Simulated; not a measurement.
# Cs2I2Ag2Br2, r2SCAN: a self-consistent calculation at fixed positions

Program: an electronic-structure code (development build), plane waves with its own PAW datasets. The cell is a known structure type with other elements put in, at an estimated volume. It was generated, and needn't be a real material.

## Input

Lengths are in Å, energies in eV and positions fractional. Keys for the starting density, mixing and convergence are left out.

```yaml
crystal:
  lattice:
    - [4.958694, 0.0, 0.0]
    - [2.479347, -8.037401, 0.0]
    - [0.0, 0.0, -7.839991]
  atoms:
    - { symbol: Cs, position: [0.39647, 0.20706, 0.25] }
    - { symbol: Cs, position: [0.60353, 0.79294, 0.75] }
    - { symbol: I, position: [0.29755, 0.4049, 0.75] }
    - { symbol: I, position: [0.70245, 0.5951, 0.25] }
    - { symbol: Ag, position: [0.88317, 0.23366, 0.75] }
    - { symbol: Ag, position: [0.11683, 0.76634, 0.25] }
    - { symbol: Br, position: [0.0, 0.0, 0.5] }
    - { symbol: Br, position: [0.0, 0.0, 0.0] }
kpoints:
  mp_grid: { grid: [4, 3, 3], shift: [0.0, 0.0, 0.5] }
magnetization:
  spin_polarized: false
scf:
  occupations: { method: fermi_dirac, width: 0.0417 }
  lower_state_search: "off"
hamiltonian:
  pseudopotentials: { kind: paw }
  xc: r2scan
basis:
  ecutwfc: 500
```

## Result

- Free energy: -47230.8885 eV per cell, -5903.8611 eV per atom (its zero depends on the PAW datasets)
- Energy extrapolated to zero smearing: -47230.8885 eV per cell
- Valence electrons: 104
- k-points at the start of the run: 14
- Spin: not polarised

Electrons near each atom are the smooth valence density's integral over a sphere (radii in Å: Cs 1.40, I 1.40, Ag 1.40, Br 1.40). The spheres may overlap, only waves up to 11 Å⁻¹ are summed, and the values aren't ionic charges.

| Atom | Electrons |
|---|---|
| Cs 1 | 6.68 |
| Cs 2 | 6.68 |
| I 3 | 15.11 |
| I 4 | 15.11 |
| Ag 5 | 17.96 |
| Ag 6 | 17.96 |
| Br 7 | 6.15 |
| Br 8 | 6.15 |

Long-wave Fourier components of the smooth valence density, as its integral over the cell times exp(-iG·r), in electrons:

| h k l | d, Å | Re | Im |
|---|---|---|---|
| 0 1 0 | 8.037 | -5.79 | 0.00 |
| 0 1 1 | 5.612 | 37.3 | 0.00 |
| 0 1 -1 | 5.612 | -37.3 | 0.00 |
| 1 0 0 | 4.738 | 16.9 | 0.00 |
| 1 1 0 | 4.738 | 16.9 | 0.00 |
| 1 0 1 | 4.055 | -1.77 | 0.00 |
| 1 0 -1 | 4.055 | 1.77 | 0.00 |
| 1 1 1 | 4.055 | 1.77 | 0.00 |
| 1 1 -1 | 4.055 | -1.77 | 0.00 |
| 0 2 0 | 4.019 | -19.3 | 0.00 |
| 0 0 2 | 3.920 | -54.6 | 0.00 |
| 1 2 0 | 3.639 | 12.4 | 0.00 |
| 1 -1 0 | 3.639 | 12.4 | 0.00 |
| 0 2 1 | 3.576 | -20.0 | 0.00 |

This state isn't known to be the ground state.
